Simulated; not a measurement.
# Bi2Sr2O6, r2SCAN: a self-consistent calculation at fixed positions

Program: an electronic-structure code (development build), plane waves with its own PAW datasets. The cell is a known structure type with other elements put in, at an estimated volume. It was generated, and needn't be a real material.

## Input

Lengths are in Å, energies in eV and positions fractional. Keys for the starting density, mixing and convergence are left out.

```yaml
crystal:
  lattice:
    - [0.0, 5.999631, 0.0]
    - [3.010047, -2.999815, 4.236579]
    - [3.0343, 2.999815, -4.236579]
  atoms:
    - { symbol: Bi, position: [0.0, 0.0, 0.0] }
    - { symbol: Bi, position: [0.5, 0.5, 0.5] }
    - { symbol: Sr, position: [0.2487, 0.7516, 0.2542] }
    - { symbol: Sr, position: [0.7513, 0.2484, 0.7458] }
    - { symbol: O, position: [0.2247, 0.2284, 0.2938] }
    - { symbol: O, position: [0.2901, 0.7716, 0.7062] }
    - { symbol: O, position: [0.7753, 0.7716, 0.7062] }
    - { symbol: O, position: [0.7099, 0.2284, 0.2938] }
    - { symbol: O, position: [0.2604, 0.321, 0.8002] }
    - { symbol: O, position: [0.7396, 0.679, 0.1998] }
kpoints:
  mp_grid: { grid: [4, 4, 4], shift: [0.0, 0.0, 0.0] }
magnetization:
  spin_polarized: false
scf:
  occupations: { method: tetrahedron }
  lower_state_search: "off"
hamiltonian:
  pseudopotentials: { kind: paw }
  xc: r2scan
basis:
  ecutwfc: 500
```

## Result

- Free energy: -35347.3183 eV per cell, -3534.7318 eV per atom (its zero depends on the PAW datasets)
- Valence electrons: 86
- k-points at the start of the run: 24
- Spin: not polarised

Electrons near each atom are the smooth valence density's integral over a sphere (radii in Å: Bi 1.40, Sr 1.40, O 0.95). The spheres may overlap, only waves up to 11 Å⁻¹ are summed, and the values aren't ionic charges.

| Atom | Electrons |
|---|---|
| Bi 1 | 12.87 |
| Bi 2 | 13.32 |
| Sr 3 | 7.94 |
| Sr 4 | 7.94 |
| O 5 | 5.72 |
| O 6 | 5.72 |
| O 7 | 5.72 |
| O 8 | 5.72 |
| O 9 | 5.72 |
| O 10 | 5.72 |

Long-wave Fourier components of the smooth valence density, as the integral over the cell of the density times exp(-iG·r), in electrons:

| h k l | d, Å | Re | Im |
|---|---|---|---|
| 0 0 1 | 4.927 | -2.92 | 0.00 |
| 0 1 0 | 4.914 | -1.58 | 0.00 |
| 1 0 0 | 4.896 | -1.55 | 0.00 |
| 1 -1 1 | 4.896 | -1.55 | 0.00 |
| 1 0 1 | 4.258 | 18.0 | 0.00 |
| 1 -1 0 | 4.258 | 18.0 | 0.00 |
| 0 1 -1 | 4.237 | 16.9 | 0.00 |
| 0 1 1 | 3.022 | 13.4 | 0.00 |
| 1 0 -1 | 3.006 | 16.4 | 0.00 |
| 1 -1 2 | 3.006 | 16.4 | 0.00 |
| 1 1 0 | 3.000 | 16.6 | 0.00 |
| 1 -2 1 | 3.000 | 16.6 | 0.00 |
| 2 -1 1 | 3.000 | 15.7 | 0.00 |
| 1 0 2 | 2.574 | 6.36 | 0.00 |

This state isn't known to be the ground state.
